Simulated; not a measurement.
# SmBa2SbO6, r2SCAN: a self-consistent calculation at fixed positions

Program: an electronic-structure code (development build), plane waves with its own PAW datasets. The cell is strained, with displaced atoms. It was generated, and needn't be a real material.

## Input

Lengths are in Å, energies in eV and positions fractional. Keys for the starting density, mixing and convergence are left out.

```yaml
crystal:
  lattice:
    - [-0.062811, 4.223316, 4.291994]
    - [4.117815, 0.02132, 4.207863]
    - [4.153217, 4.174588, -0.014082]
  atoms:
    - { symbol: Sm, position: [0.497214, 0.524495, 0.48936] }
    - { symbol: Ba, position: [0.229657, 0.274332, 0.223522] }
    - { symbol: Ba, position: [0.726479, 0.814854, 0.705068] }
    - { symbol: Sb, position: [0.024715, 0.014191, 0.995972] }
    - { symbol: O, position: [0.756654, 0.246876, 0.243177] }
    - { symbol: O, position: [0.235545, 0.767407, 0.232904] }
    - { symbol: O, position: [0.294411, 0.7249, 0.775326] }
    - { symbol: O, position: [0.814513, 0.20198, 0.777864] }
    - { symbol: O, position: [0.233296, 0.215488, 0.8239] }
    - { symbol: O, position: [0.755491, 0.747481, 0.283835] }
kpoints:
  mp_grid: { grid: [4, 4, 4], shift: [0.0, 0.0, 0.5] }
magnetization:
  spin_polarized: false
scf:
  occupations: { method: methfessel_paxton, width: 0.02 }
hamiltonian:
  pseudopotentials: { kind: paw }
  xc: r2scan
total_charge: 2
basis:
  ecutwfc: 500
```

## Result

- Free energy: -30123.9776 eV per cell, -3012.3978 eV per atom (its zero depends on the PAW datasets)
- Energy extrapolated to zero smearing: -30123.9776 eV per cell
- Valence electrons: 85
- k-points at the start of the run: 32
- Spin: not polarised

Electrons near each atom are the smooth valence density's integral over a sphere (radii in Å: Sm 1.40, Ba 1.40, Sb 1.40, O 0.95). The spheres may overlap, only waves up to 11 Å⁻¹ are summed, and the values aren't ionic charges.

| Atom | Electrons |
|---|---|
| Sm 1 | 13.88 |
| Ba 2 | 7.31 |
| Ba 3 | 7.33 |
| Sb 4 | 14.41 |
| O 5 | 5.66 |
| O 6 | 5.74 |
| O 7 | 5.65 |
| O 8 | 5.74 |
| O 9 | 5.85 |
| O 10 | 5.60 |

Long-wave Fourier components of the smooth valence density, as its integral over the cell times exp(-iG·r), in electrons:

| h k l | d, Å | Re | Im |
|---|---|---|---|
| 1 0 0 | 4.929 | 1.42 | -2.18 |
| 0 0 1 | 4.854 | 2.82 | -1.18 |
| 1 1 1 | 4.832 | 2.66 | -2.25 |
| 0 1 0 | 4.800 | 3.73 | 0.54 |
| 1 1 0 | 4.256 | 21.3 | -5.60 |
| 1 0 1 | 4.188 | 21.8 | -7.83 |
| 0 1 1 | 4.166 | 21.0 | -3.03 |
| 1 0 -1 | 3.012 | 15.7 | -6.08 |
| 2 1 1 | 3.010 | 14.7 | -1.20 |
| 1 -1 0 | 2.963 | 15.6 | 7.09 |
| 0 1 -1 | 2.961 | 15.0 | -9.77 |
| 1 1 2 | 2.944 | 13.9 | -1.45 |
| 1 2 1 | 2.943 | 13.9 | -4.79 |
| 2 1 0 | 2.587 | -1.60 | -2.61 |

This state isn't known to be the ground state.
